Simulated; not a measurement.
# Ir2Co2O8, r2SCAN: a self-consistent calculation at fixed positions

Program: an electronic-structure code (development build), plane waves with its own PAW datasets. The cell is a known structure type with other elements put in, at an estimated volume. It was generated, and needn't be a real material.

## Input

Lengths are in Å, energies in eV and positions fractional. Keys for the starting density, mixing and convergence are left out.

```yaml
crystal:
  lattice:
    - [-3.2083329, 3.2083329, 2.90142024]
    - [3.2083329, -3.2083329, 2.90142024]
    - [3.2083329, 3.2083329, -2.90142024]
  atoms:
    - { symbol: Ir, position: [0.375, 0.625, 0.75] }
    - { symbol: Ir, position: [0.625, 0.375, 0.25] }
    - { symbol: Co, position: [0.875, 0.125, 0.75] }
    - { symbol: Co, position: [0.125, 0.875, 0.25] }
    - { symbol: O, position: [0.2619, 0.1959, 0.066] }
    - { symbol: O, position: [0.1959, 0.6299, 0.934] }
    - { symbol: O, position: [0.6299, 0.1959, 0.434] }
    - { symbol: O, position: [0.1959, 0.2619, 0.566] }
    - { symbol: O, position: [0.7381, 0.8041, 0.934] }
    - { symbol: O, position: [0.8041, 0.7381, 0.434] }
    - { symbol: O, position: [0.3701, 0.8041, 0.566] }
    - { symbol: O, position: [0.8041, 0.3701, 0.066] }
kpoints:
  mp_grid: { grid: [4, 4, 4], shift: [0.0, 0.0, 0.0] }
magnetization:
  spin_polarized: false
scf:
  occupations: { method: fermi_dirac }
  lower_state_search: "off"
hamiltonian:
  pseudopotentials: { kind: paw }
  xc: r2scan
basis:
  ecutwfc: 500
```

## Result

- Free energy: -38675.8641 eV per cell, -3222.9887 eV per atom (its zero depends on the PAW datasets)
- Energy extrapolated to zero smearing: -38675.5893 eV per cell
- Valence electrons: 116
- k-points at the start of the run: 13
- Spin: not polarised

Electrons near each atom are the smooth valence density's integral over a sphere (radii in Å: Ir 1.40, Co 1.39, O 0.95). The spheres may overlap, only waves up to 11 Å⁻¹ are summed, and the values aren't ionic charges.

| Atom | Electrons |
|---|---|
| Ir 1 | 20.49 |
| Ir 2 | 20.49 |
| Co 3 | 16.75 |
| Co 4 | 16.75 |
| O 5 | 6.16 |
| O 6 | 6.16 |
| O 7 | 6.16 |
| O 8 | 6.16 |
| O 9 | 6.16 |
| O 10 | 6.16 |
| O 11 | 6.16 |
| O 12 | 6.16 |

Long-wave Fourier components of the smooth valence density, as its integral over the cell times exp(-iG·r), in electrons:

| h k l | d, Å | Re | Im |
|---|---|---|---|
| 0 1 0 | 4.304 | 1.82 | 0.00 |
| 0 1 -1 | 4.304 | -1.82 | 0.00 |
| 1 0 0 | 4.304 | 1.82 | 0.00 |
| 1 0 -1 | 4.304 | 1.82 | 0.00 |
| 1 -1 1 | 3.208 | -52.4 | 0.00 |
| 1 -1 -1 | 3.208 | 52.4 | 0.00 |
| 0 1 1 | 2.572 | -4.97 | 0.00 |
| 0 1 -2 | 2.572 | 4.97 | 0.00 |
| 1 0 1 | 2.572 | 4.97 | 0.00 |
| 1 0 -2 | 2.572 | 4.97 | 0.00 |
| 1 -2 0 | 2.572 | 4.97 | 0.00 |
| 1 -2 1 | 2.572 | 4.97 | 0.00 |
| 2 -1 0 | 2.572 | 4.97 | 0.00 |
| 2 -1 -1 | 2.572 | -4.97 | 0.00 |

This state isn't known to be the ground state.
